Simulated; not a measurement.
# Au10Mn2As4, PBE: a self-consistent calculation at fixed positions

Program: an electronic-structure code (development build), plane waves with its own PAW datasets. The cell is a known structure type with other elements put in, at an estimated volume. It was generated, and needn't be a real material.

## Input

Lengths are in Å, energies in eV and positions fractional. Keys for the starting density, mixing and convergence are left out.

```yaml
crystal:
  lattice:
    - [4.59061749, 0.0, 0.0]
    - [-2.29530824, 3.97559267, 0.0]
    - [0.0, 0.0, 16.02575359]
  atoms:
    - { symbol: Au, position: [0.3333, 0.6667, 0.5498] }
    - { symbol: Au, position: [0.6666, 0.3333, 0.0498] }
    - { symbol: Au, position: [0.3333, 0.6667, 0.9502] }
    - { symbol: Au, position: [0.6667, 0.3334, 0.4502] }
    - { symbol: Au, position: [0.0, 0.0, 0.1457] }
    - { symbol: Au, position: [0.0, 0.0, 0.6457] }
    - { symbol: Au, position: [0.0, 0.0, 0.3543] }
    - { symbol: Au, position: [0.0, 0.0, 0.8543] }
    - { symbol: Au, position: [0.3333, 0.6667, 0.75] }
    - { symbol: Au, position: [0.6666, 0.3333, 0.25] }
    - { symbol: Mn, position: [0.3333, 0.6667, 0.25] }
    - { symbol: Mn, position: [0.6666, 0.3333, 0.75] }
    - { symbol: As, position: [0.3333, 0.6667, 0.3729] }
    - { symbol: As, position: [0.6666, 0.3333, 0.8729] }
    - { symbol: As, position: [0.3333, 0.6667, 0.1271] }
    - { symbol: As, position: [0.6667, 0.3334, 0.6271] }
  symmetry: { detect: false, time_reversal: true }
kpoints:
  mp_grid: { grid: [5, 5, 2], shift: [0.0, 0.0, 0.0] }
magnetization:
  spin_polarized: true
scf:
  occupations: { method: methfessel_paxton, width: 0.0376 }
  lower_state_search: "off"
hamiltonian:
  pseudopotentials: { kind: paw }
  xc: pbe
basis:
  ecutwfc: 420
```

## Result

- Free energy: -158706.9440 eV per cell, -9919.1840 eV per atom (its zero depends on the PAW datasets)
- Energy extrapolated to zero smearing: -158706.9437 eV per cell
- Valence electrons: 280
- k-points at the start of the run: 26
- Spin: collinear

Electrons near each atom are the smooth valence density's integral over a sphere (radii in Å: Au 1.40, Mn 1.40, As 1.40). The spheres may overlap, only waves up to 11 Å⁻¹ are summed, and the values aren't ionic charges. The spin moments are the program's own, from other spheres that don't overlap.

| Atom | Electrons | Spin moment, μB |
|---|---|---|
| Au 1 | 17.71 | 0.00 |
| Au 2 | 17.71 | 0.00 |
| Au 3 | 17.71 | 0.00 |
| Au 4 | 17.71 | 0.00 |
| Au 5 | 17.80 | -0.03 |
| Au 6 | 17.80 | 0.03 |
| Au 7 | 17.80 | -0.03 |
| Au 8 | 17.80 | 0.03 |
| Au 9 | 17.82 | 0.07 |
| Au 10 | 17.82 | -0.07 |
| Mn 11 | 15.62 | -2.18 |
| Mn 12 | 15.62 | 2.18 |
| As 13 | 14.56 | 0.02 |
| As 14 | 14.56 | -0.02 |
| As 15 | 14.56 | 0.02 |
| As 16 | 14.56 | -0.02 |

Long-wave Fourier components of the smooth valence density, as its integral over the cell times exp(-iG·r), in electrons:

| h k l | d, Å | Re | Im |
|---|---|---|---|
| 0 0 2 | 8.013 | -25.9 | 0.00 |
| 0 0 4 | 4.006 | -25.5 | 0.00 |
| 0 1 0 | 3.976 | -21.1 | 0.01 |
| 1 0 0 | 3.976 | -21.1 | -0.02 |
| 1 -1 0 | 3.976 | -21.1 | -0.02 |
| 0 1 1 | 3.859 | 9.92 | -0.01 |
| 0 1 -1 | 3.859 | -9.90 | 0.00 |
| 1 0 1 | 3.859 | -9.92 | -0.01 |
| 1 0 -1 | 3.859 | 9.90 | -0.01 |
| 1 -1 1 | 3.859 | 9.91 | 0.00 |
| 1 -1 -1 | 3.859 | -9.91 | 0.00 |
| 0 1 2 | 3.561 | -9.90 | 0.00 |
| 0 1 -2 | 3.561 | -9.90 | 0.00 |
| 1 0 2 | 3.561 | -9.89 | 0.00 |

This state isn't known to be the ground state.
